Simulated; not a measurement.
# Se2Pr6Fe, r2SCAN: a self-consistent calculation at fixed positions

Program: an electronic-structure code (development build), plane waves with its own PAW datasets. The cell is a known structure type with other elements put in, at an estimated volume. It was generated, and needn't be a real material.

## Input

Lengths are in Å, energies in eV and positions fractional. Keys for the starting density, mixing and convergence are left out.

```yaml
crystal:
  lattice:
    - [8.588712, 0.0, 0.0]
    - [-4.294356, 7.438047, 0.0]
    - [0.0, 0.0, 4.017853]
  atoms:
    - { symbol: Se, position: [0.3333, 0.6667, 0.5] }
    - { symbol: Se, position: [0.6667, 0.3333, 0.5] }
    - { symbol: Pr, position: [0.5961, 0.0, 0.0] }
    - { symbol: Pr, position: [0.4039, 0.4039, 0.0] }
    - { symbol: Pr, position: [0.0, 0.5961, 0.0] }
    - { symbol: Pr, position: [0.2428, 0.0, 0.5] }
    - { symbol: Pr, position: [0.7572, 0.7572, 0.5] }
    - { symbol: Pr, position: [0.0, 0.2428, 0.5] }
    - { symbol: Fe, position: [0.0, 0.0, 0.0] }
kpoints:
  mp_grid: { grid: [3, 3, 5], shift: [0.0, 0.0, 0.0] }
magnetization:
  spin_polarized: false
scf:
  occupations: { method: fermi_dirac, width: 0.106 }
  lower_state_search: standard
hamiltonian:
  pseudopotentials: { kind: paw }
  xc: r2scan
basis:
  ecutwfc: 500
```

## Result

- Free energy: -57132.9064 eV per cell, -6348.1007 eV per atom (its zero depends on the PAW datasets)
- Energy extrapolated to zero smearing: -57131.9963 eV per cell
- Valence electrons: 126
- k-points at the start of the run: 12
- Spin: not polarised

Electrons near each atom are the smooth valence density's integral over a sphere (radii in Å: Se 1.40, Pr 1.40, Fe 1.40). The spheres may overlap, only waves up to 11 Å⁻¹ are summed, and the values aren't ionic charges.

| Atom | Electrons |
|---|---|
| Se 1 | 15.02 |
| Se 2 | 15.02 |
| Pr 3 | 10.39 |
| Pr 4 | 10.39 |
| Pr 5 | 10.39 |
| Pr 6 | 10.46 |
| Pr 7 | 10.46 |
| Pr 8 | 10.46 |
| Fe 9 | 15.60 |

Long-wave Fourier components of the smooth valence density, as its integral over the cell times exp(-iG·r), in electrons:

| h k l | d, Å | Re | Im |
|---|---|---|---|
| 0 1 0 | 7.438 | 5.27 | 0.00 |
| 1 0 0 | 7.438 | 5.27 | 0.00 |
| 1 -1 0 | 7.438 | 5.25 | 0.00 |
| 1 1 0 | 4.294 | 21.5 | 1.36 |
| 1 -2 0 | 4.294 | 21.5 | 1.37 |
| 2 -1 0 | 4.294 | 21.5 | -1.37 |
| 0 0 1 | 4.018 | -12.3 | 0.00 |
| 0 2 0 | 3.719 | 5.62 | 0.00 |
| 2 0 0 | 3.719 | 5.62 | 0.00 |
| 2 -2 0 | 3.719 | 5.64 | 0.00 |
| 0 1 1 | 3.535 | 12.7 | 0.00 |
| 0 1 -1 | 3.535 | 12.7 | 0.00 |
| 1 0 1 | 3.535 | 12.7 | 0.00 |
| 1 0 -1 | 3.535 | 12.7 | 0.00 |

This state isn't known to be the ground state.
